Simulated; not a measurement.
# Ta2O5, PBEsol: a self-consistent calculation at fixed positions

Program: an electronic-structure code (development build), plane waves with its own PAW datasets. The cell matches entry 2102124 of the Crystallography Open Database, at 1.000 times its volume per atom.

## Input

Lengths are in Å, energies in eV and positions fractional. Keys for the starting density, mixing and convergence are left out.

```yaml
crystal:
  lattice:
    - [2.6126, 2.34955, 0.0]
    - [2.6126, -2.34955, 0.0]
    - [1.82822, 0.0, -5.56057]
  atoms:
    - { symbol: Ta, position: [0.2172, 0.2172, 0.7304] }
    - { symbol: Ta, position: [0.7828, 0.7828, 0.2696] }
    - { symbol: O, position: [0.353, 0.025, 0.066] }
    - { symbol: O, position: [0.975, 0.647, 0.934] }
    - { symbol: O, position: [0.771, 0.409, 0.677] }
    - { symbol: O, position: [0.591, 0.229, 0.323] }
    - { symbol: O, position: [0.201, 0.799, 0.5] }
kpoints:
  mp_grid: { grid: [5, 5, 3], shift: [0.5, 0.5, 0.0] }
magnetization:
  spin_polarized: false
scf:
  occupations: { method: fermi_dirac, width: 0.1448 }
  lower_state_search: "off"
hamiltonian:
  pseudopotentials: { kind: paw }
  xc: pbesol
basis:
  ecutwfc: 420
```

## Result

- Free energy: -22418.5698 eV per cell, -3202.6528 eV per atom (its zero depends on the PAW datasets)
- Energy extrapolated to zero smearing: -22418.5596 eV per cell
- Valence electrons: 56
- k-points at the start of the run: 24
- Spin: not polarised

Electrons near each atom are the smooth valence density's integral over a sphere (radii in Å: Ta 1.40, O 0.95). The spheres may overlap, only waves up to 11 Å⁻¹ are summed, and the values aren't ionic charges.

| Atom | Electrons |
|---|---|
| Ta 1 | 12.06 |
| Ta 2 | 12.06 |
| O 3 | 5.73 |
| O 4 | 5.73 |
| O 5 | 5.98 |
| O 6 | 5.98 |
| O 7 | 5.79 |

Long-wave Fourier components of the smooth valence density, as its integral over the cell times exp(-iG·r), in electrons:

| h k l | d, Å | Re | Im |
|---|---|---|---|
| 0 0 1 | 5.561 | -2.68 | 0.00 |
| 0 1 0 | 3.413 | 2.89 | 0.32 |
| 1 0 0 | 3.413 | 2.89 | -0.32 |
| 0 1 1 | 3.235 | 11.1 | -5.62 |
| 1 0 1 | 3.235 | 11.1 | 5.62 |
| 0 0 2 | 2.780 | -6.52 | 0.00 |
| 0 1 -1 | 2.665 | -6.43 | 7.65 |
| 1 0 -1 | 2.665 | -6.43 | -7.65 |
| 1 1 1 | 2.587 | -1.20 | 0.00 |
| 1 1 0 | 2.482 | -7.55 | 0.00 |
| 0 1 2 | 2.425 | -1.94 | 7.52 |
| 1 0 2 | 2.425 | -1.94 | -7.52 |
| 1 -1 0 | 2.350 | -1.95 | -14.3 |
| 1 1 2 | 2.229 | -3.54 | 0.00 |

This state isn't known to be the ground state.
